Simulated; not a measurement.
# Ge4Al4Nd2, r2SCAN: a self-consistent calculation at fixed positions

Program: an electronic-structure code (development build), plane waves with its own PAW datasets. The cell is strained, with displaced atoms. It was generated, and needn't be a real material.

## Input

Lengths are in Å, energies in eV and positions fractional. Keys for the starting density, mixing and convergence are left out.

```yaml
crystal:
  lattice:
    - [6.370178, 3.66993, -0.01775]
    - [-2.099307, 3.628213, -0.06333]
    - [2.171908, 3.553099, 6.602388]
  atoms:
    - { symbol: Ge, position: [0.058134, 0.368803, 0.266516] }
    - { symbol: Ge, position: [0.536786, 0.893275, 0.261954] }
    - { symbol: Ge, position: [0.467774, 0.183375, 0.766583] }
    - { symbol: Ge, position: [0.962684, 0.607096, 0.731068] }
    - { symbol: Al, position: [0.367095, 0.680681, 0.623303] }
    - { symbol: Al, position: [0.828103, 0.233677, 0.611702] }
    - { symbol: Al, position: [0.147069, 0.769415, 0.385384] }
    - { symbol: Al, position: [0.719007, 0.310917, 0.334283] }
    - { symbol: Nd, position: [0.968207, 0.998906, 0.015038] }
    - { symbol: Nd, position: [0.442282, 0.509392, 0.016437] }
kpoints:
  mp_grid: { grid: [3, 5, 3], shift: [0.0, 0.5, 0.0] }
magnetization:
  spin_polarized: false
scf:
  occupations: { method: fermi_dirac, width: 0.0172 }
  lower_state_search: standard
hamiltonian:
  pseudopotentials: { kind: paw }
  xc: r2scan
basis:
  ecutwfc: 500
```

## Result

- Free energy: -34059.6409 eV per cell, -3405.9641 eV per atom (its zero depends on the PAW datasets)
- Energy extrapolated to zero smearing: -34059.6187 eV per cell
- Valence electrons: 96
- k-points at the start of the run: 23
- Spin: not polarised

Electrons near each atom are the smooth valence density's integral over a sphere (radii in Å: Ge 1.40, Al 1.40, Nd 1.40). The spheres may overlap, only waves up to 11 Å⁻¹ are summed, and the values aren't ionic charges.

| Atom | Electrons |
|---|---|
| Ge 1 | 13.66 |
| Ge 2 | 13.29 |
| Ge 3 | 13.39 |
| Ge 4 | 13.29 |
| Al 5 | 2.14 |
| Al 6 | 2.37 |
| Al 7 | 2.37 |
| Al 8 | 2.23 |
| Nd 9 | 11.60 |
| Nd 10 | 11.76 |

Long-wave Fourier components of the smooth valence density, as its integral over the cell times exp(-iG·r), in electrons:

| h k l | d, Å | Re | Im |
|---|---|---|---|
| 0 0 1 | 6.641 | 14.9 | -2.76 |
| 1 0 0 | 6.445 | 0.38 | -2.36 |
| 1 0 1 | 6.419 | -4.72 | -2.60 |
| 0 1 0 | 4.031 | -3.79 | -4.02 |
| 0 1 1 | 3.962 | 3.94 | -6.48 |
| 1 0 -1 | 3.801 | -0.94 | -1.64 |
| 1 0 2 | 3.784 | 2.56 | -4.33 |
| 2 0 1 | 3.676 | -9.39 | 10.2 |
| 1 -1 0 | 3.644 | -7.04 | 4.59 |
| 1 1 1 | 3.637 | -6.24 | 7.25 |
| 0 0 2 | 3.320 | -26.1 | 0.30 |
| 1 1 0 | 3.230 | -17.3 | 7.14 |
| 1 -1 1 | 3.227 | 50.5 | 3.06 |
| 2 0 0 | 3.223 | 45.6 | 5.20 |

This state isn't known to be the ground state.
